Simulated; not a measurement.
# Ag4In2Ge3B, r2SCAN: a self-consistent calculation at fixed positions

Program: an electronic-structure code (development build), plane waves with its own PAW datasets. The cell is a crystal's, with a point defect. It was generated, and needn't be a real material.

## Input

Lengths are in Å, energies in eV and positions fractional. Keys for the starting density, mixing and convergence are left out.

```yaml
crystal:
  lattice:
    - [7.145813, -0.080208, 0.011481]
    - [-0.080208, 6.807544, 0.022674]
    - [0.006582, 0.012999, 4.01229]
  atoms:
    - { symbol: Ag, position: [0.173084, 0.678918, 0.515082] }
    - { symbol: Ag, position: [0.308767, 0.177062, 0.504911] }
    - { symbol: Ag, position: [0.812078, 0.2958, 0.502712] }
    - { symbol: Ag, position: [0.678379, 0.822617, 0.500987] }
    - { symbol: In, position: [0.007902, 0.006828, 0.988333] }
    - { symbol: In, position: [0.531606, 0.500928, 0.985339] }
    - { symbol: Ge, position: [0.365005, 0.866792, 0.007204] }
    - { symbol: Ge, position: [0.122306, 0.39437, 0.96128] }
    - { symbol: B, position: [0.637078, 0.097495, 0.018566] }
    - { symbol: Ge, position: [0.865841, 0.619214, 0.979183] }
kpoints:
  mp_grid: { grid: [3, 3, 5], shift: [0.0, 0.5, 0.0] }
magnetization:
  spin_polarized: false
scf:
  occupations: { method: fermi_dirac }
  lower_state_search: "off"
hamiltonian:
  pseudopotentials: { kind: paw }
  xc: r2scan
basis:
  ecutwfc: 500
```

## Result

- Free energy: -54699.0752 eV per cell, -5469.9075 eV per atom (its zero depends on the PAW datasets)
- Energy extrapolated to zero smearing: -54699.0249 eV per cell
- Valence electrons: 147
- k-points at the start of the run: 23
- Spin: not polarised

Electrons near each atom are the smooth valence density's integral over a sphere (radii in Å: Ag 1.40, In 1.40, Ge 1.40, B 1.15). The spheres may overlap, only waves up to 11 Å⁻¹ are summed, and the values aren't ionic charges.

| Atom | Electrons |
|---|---|
| Ag 1 | 18.06 |
| Ag 2 | 17.94 |
| Ag 3 | 17.95 |
| Ag 4 | 17.99 |
| In 5 | 11.44 |
| In 6 | 11.47 |
| Ge 7 | 12.86 |
| Ge 8 | 12.97 |
| B 9 | 2.19 |
| Ge 10 | 13.05 |

Long-wave Fourier components of the smooth valence density, as its integral over the cell times exp(-iG·r), in electrons:

| h k l | d, Å | Re | Im |
|---|---|---|---|
| 1 0 0 | 7.144 | 8.71 | -5.20 |
| 0 1 0 | 6.806 | -5.90 | 7.47 |
| 1 -1 0 | 4.986 | -6.37 | 0.14 |
| 1 1 0 | 4.872 | -12.2 | -11.0 |
| 0 0 1 | 4.012 | -6.22 | 7.18 |
| 2 0 0 | 3.572 | -23.2 | 1.35 |
| 1 0 1 | 3.503 | 7.44 | -1.32 |
| 1 0 -1 | 3.493 | 4.09 | -8.35 |
| 0 1 1 | 3.466 | -9.39 | 4.14 |
| 0 1 -1 | 3.446 | -9.83 | 12.1 |
| 0 2 0 | 3.403 | -17.6 | 4.44 |
| 2 -1 0 | 3.193 | -16.7 | 8.26 |
| 2 1 0 | 3.133 | 12.7 | 11.2 |
| 1 -1 -1 | 3.130 | 12.8 | -3.59 |

This state isn't known to be the ground state.
